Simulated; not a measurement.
# Pb4Fe3O8Cl, PBE: a self-consistent calculation at fixed positions

Program: an electronic-structure code (development build), plane waves with its own PAW datasets. The cell is strained, with displaced atoms. It was generated, and needn't be a real material.

## Input

Lengths are in Å, energies in eV and positions fractional. Keys for the starting density, mixing and convergence are left out.

```yaml
crystal:
  lattice:
    - [4.037019, 0.029596, -0.046342]
    - [0.029596, 4.048343, 0.039321]
    - [-0.180995, 0.153572, 15.800076]
  atoms:
    - { symbol: Pb, position: [0.002935, 0.000248, 0.998856] }
    - { symbol: Pb, position: [0.99243, 0.041792, 0.231752] }
    - { symbol: Pb, position: [0.99717, 0.999467, 0.505376] }
    - { symbol: Pb, position: [0.006164, 0.002433, 0.748732] }
    - { symbol: Fe, position: [0.454781, 0.522887, 0.365189] }
    - { symbol: Fe, position: [0.515382, 0.497316, 0.606207] }
    - { symbol: Fe, position: [0.506474, 0.52367, 0.882161] }
    - { symbol: O, position: [0.481285, 0.986121, 0.342254] }
    - { symbol: O, position: [0.96442, 0.453304, 0.336186] }
    - { symbol: O, position: [0.529329, 0.468252, 0.475023] }
    - { symbol: O, position: [0.487191, 0.014709, 0.61798] }
    - { symbol: O, position: [0.995181, 0.499187, 0.607571] }
    - { symbol: O, position: [0.491143, 0.506902, 0.756625] }
    - { symbol: O, position: [0.500896, 0.027619, 0.916136] }
    - { symbol: O, position: [0.939693, 0.490509, 0.917469] }
    - { symbol: Cl, position: [0.472839, 0.477907, 0.117828] }
kpoints:
  mp_grid: { grid: [5, 5, 2], shift: [0.0, 0.0, 0.0] }
magnetization:
  spin_polarized: false
scf:
  occupations: { method: fermi_dirac }
  lower_state_search: "off"
hamiltonian:
  pseudopotentials: { kind: paw }
  xc: pbe
basis:
  ecutwfc: 420
```

## Result

- Free energy: -66679.5114 eV per cell, -4167.4695 eV per atom (its zero depends on the PAW datasets)
- Energy extrapolated to zero smearing: -66679.1871 eV per cell
- Valence electrons: 159
- k-points at the start of the run: 26
- Spin: not polarised

Electrons near each atom are the smooth valence density's integral over a sphere (radii in Å: Pb 1.40, Fe 1.40, O 0.95, Cl 1.28). The spheres may overlap, only waves up to 11 Å⁻¹ are summed, and the values aren't ionic charges.

| Atom | Electrons |
|---|---|
| Pb 1 | 11.89 |
| Pb 2 | 11.78 |
| Pb 3 | 11.76 |
| Pb 4 | 11.67 |
| Fe 5 | 16.15 |
| Fe 6 | 15.81 |
| Fe 7 | 15.88 |
| O 8 | 5.53 |
| O 9 | 5.52 |
| O 10 | 5.60 |
| O 11 | 5.55 |
| O 12 | 5.57 |
| O 13 | 5.48 |
| O 14 | 5.57 |
| O 15 | 5.61 |
| Cl 16 | 6.17 |

Long-wave Fourier components of the smooth valence density, as its integral over the cell times exp(-iG·r), in electrons:

| h k l | d, Å | Re | Im |
|---|---|---|---|
| 0 0 1 | 15.795 | -15.4 | 13.2 |
| 0 0 2 | 7.897 | 6.21 | 16.5 |
| 0 0 3 | 5.265 | 13.3 | 23.2 |
| 0 1 0 | 4.047 | -15.7 | -3.22 |
| 1 0 0 | 4.036 | -15.7 | 0.31 |
| 0 0 4 | 3.949 | -16.9 | -4.16 |
| 0 1 1 | 3.939 | 8.44 | -6.90 |
| 1 0 -1 | 3.932 | 14.1 | 10.2 |
| 0 1 -1 | 3.902 | 14.0 | 7.72 |
| 1 0 1 | 3.889 | 7.25 | -7.08 |
| 0 1 2 | 3.631 | -5.73 | -11.3 |
| 1 0 -2 | 3.628 | -2.96 | 15.2 |
| 0 1 -2 | 3.574 | 0.75 | 13.0 |
| 1 0 2 | 3.561 | -1.16 | -10.4 |

This state isn't known to be the ground state.
